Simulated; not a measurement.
# Na2Ge2Au2, PBE: a self-consistent calculation at fixed positions

Program: an electronic-structure code (development build), plane waves with its own PAW datasets. The cell is strained, with displaced atoms. It was generated, and needn't be a real material.

## Input

Lengths are in Å, energies in eV and positions fractional. Keys for the starting density, mixing and convergence are left out.

```yaml
crystal:
  lattice:
    - [-2.182573, 3.571004, 3.752247]
    - [4.424762, 0.002645, 0.032462]
    - [2.186903, 3.602384, -3.779865]
  atoms:
    - { symbol: Na, position: [0.56373, 0.594252, 0.408836] }
    - { symbol: Na, position: [0.214936, 0.726606, 0.780794] }
    - { symbol: Ge, position: [0.64967, 0.312996, 0.015199] }
    - { symbol: Ge, position: [0.014794, 0.338167, 0.351574] }
    - { symbol: Au, position: [0.18597, 0.980402, 0.194286] }
    - { symbol: Au, position: [0.827078, 0.008119, 0.794968] }
kpoints:
  mp_grid: { grid: [4, 5, 4], shift: [0.5, 0.0, 0.0] }
magnetization:
  spin_polarized: false
scf:
  occupations: { method: fermi_dirac }
  lower_state_search: "off"
hamiltonian:
  pseudopotentials: { kind: paw }
  xc: pbe
basis:
  ecutwfc: 420
```

## Result

- Free energy: -37863.0836 eV per cell, -6310.5139 eV per atom (its zero depends on the PAW datasets)
- Energy extrapolated to zero smearing: -37863.0599 eV per cell
- Valence electrons: 84
- k-points at the start of the run: 40
- Spin: not polarised

Electrons near each atom are the smooth valence density's integral over a sphere (radii in Å: Na 1.40, Ge 1.40, Au 1.40). The spheres may overlap, only waves up to 11 Å⁻¹ are summed, and the values aren't ionic charges.

| Atom | Electrons |
|---|---|
| Na 1 | 8.34 |
| Na 2 | 8.38 |
| Ge 3 | 12.91 |
| Ge 4 | 13.08 |
| Au 5 | 17.98 |
| Au 6 | 17.92 |

Long-wave Fourier components of the smooth valence density, as its integral over the cell times exp(-iG·r), in electrons:

| h k l | d, Å | Re | Im |
|---|---|---|---|
| 0 0 1 | 5.225 | 9.70 | -7.09 |
| 1 0 0 | 5.185 | 13.1 | 3.47 |
| 0 1 0 | 3.844 | 10.9 | -7.10 |
| 1 -1 -1 | 3.795 | 9.32 | -12.9 |
| 1 0 -1 | 3.782 | 12.1 | 6.40 |
| 0 1 1 | 3.768 | 1.69 | 1.48 |
| 1 -1 0 | 3.764 | -0.96 | 0.55 |
| 1 0 1 | 3.587 | -17.9 | 2.79 |
| 0 1 -1 | 2.690 | 19.5 | -11.6 |
| 1 1 0 | 2.681 | 23.3 | -8.16 |
| 1 -1 -2 | 2.658 | 20.6 | -10.1 |
| 2 -1 -1 | 2.646 | 23.5 | -8.86 |
| 1 -1 1 | 2.626 | -17.8 | -18.5 |
| 1 1 1 | 2.619 | -14.0 | 18.0 |

This state isn't known to be the ground state.
